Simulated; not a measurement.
# Ag2Tb2Zn2Te6, r2SCAN: a self-consistent calculation at fixed positions

Program: an electronic-structure code (development build), plane waves with its own PAW datasets. The cell is a known structure type with other elements put in, at an estimated volume. It was generated, and needn't be a real material.

## Input

Lengths are in Å, energies in eV and positions fractional. Keys for the starting density, mixing and convergence are left out.

```yaml
crystal:
  lattice:
    - [4.123354, 0.0, 0.0]
    - [2.061677, -7.828487, 0.0]
    - [0.0, 0.0, -10.932063]
  atoms:
    - { symbol: Ag, position: [0.74394, 0.51212, 0.75] }
    - { symbol: Ag, position: [0.25606, 0.48788, 0.25] }
    - { symbol: Tb, position: [0.0, 0.0, 0.0] }
    - { symbol: Tb, position: [0.0, 0.0, 0.5] }
    - { symbol: Zn, position: [0.4603, 0.0794, 0.75] }
    - { symbol: Zn, position: [0.5397, 0.9206, 0.25] }
    - { symbol: Te, position: [0.3767, 0.2466, 0.94239] }
    - { symbol: Te, position: [0.6233, 0.7534, 0.44239] }
    - { symbol: Te, position: [0.6233, 0.7534, 0.05761] }
    - { symbol: Te, position: [0.3767, 0.2466, 0.55761] }
    - { symbol: Te, position: [0.05892, 0.88216, 0.75] }
    - { symbol: Te, position: [0.94108, 0.11784, 0.25] }
kpoints:
  mp_grid: { grid: [5, 3, 2], shift: [0.0, 0.0, 0.0] }
magnetization:
  spin_polarized: false
scf:
  occupations: { method: fermi_dirac }
  lower_state_search: standard
hamiltonian:
  pseudopotentials: { kind: paw }
  xc: r2scan
basis:
  ecutwfc: 500
```

## Result

- Free energy: -83736.8205 eV per cell, -6978.0684 eV per atom (its zero depends on the PAW datasets)
- Energy extrapolated to zero smearing: -83736.7908 eV per cell
- Valence electrons: 196
- k-points at the start of the run: 16
- Spin: not polarised

Electrons near each atom are the smooth valence density's integral over a sphere (radii in Å: Ag 1.40, Tb 1.40, Zn 1.40, Te 1.40). The spheres may overlap, only waves up to 11 Å⁻¹ are summed, and the values aren't ionic charges.

| Atom | Electrons |
|---|---|
| Ag 1 | 17.67 |
| Ag 2 | 17.67 |
| Tb 3 | 16.95 |
| Tb 4 | 16.95 |
| Zn 5 | 11.58 |
| Zn 6 | 11.58 |
| Te 7 | 14.30 |
| Te 8 | 14.30 |
| Te 9 | 14.30 |
| Te 10 | 14.30 |
| Te 11 | 14.35 |
| Te 12 | 14.35 |

Long-wave Fourier components of the smooth valence density, as its integral over the cell times exp(-iG·r), in electrons:

| h k l | d, Å | Re | Im |
|---|---|---|---|
| 0 1 0 | 7.829 | 41.8 | 0.00 |
| 0 1 1 | 6.365 | 8.81 | 0.00 |
| 0 1 -1 | 6.365 | -8.81 | 0.00 |
| 0 0 2 | 5.466 | -8.92 | 0.00 |
| 0 1 2 | 4.482 | 25.4 | 0.00 |
| 0 1 -2 | 4.482 | 25.4 | 0.00 |
| 1 0 0 | 3.987 | -3.49 | 0.00 |
| 1 1 0 | 3.987 | -3.49 | 0.00 |
| 0 2 0 | 3.914 | 23.1 | 0.00 |
| 1 0 1 | 3.746 | -4.97 | 0.00 |
| 1 0 -1 | 3.746 | 4.97 | 0.00 |
| 1 1 1 | 3.746 | 4.97 | 0.00 |
| 1 1 -1 | 3.746 | -4.97 | 0.00 |
| 0 2 1 | 3.685 | -1.41 | 0.00 |

This state isn't known to be the ground state.
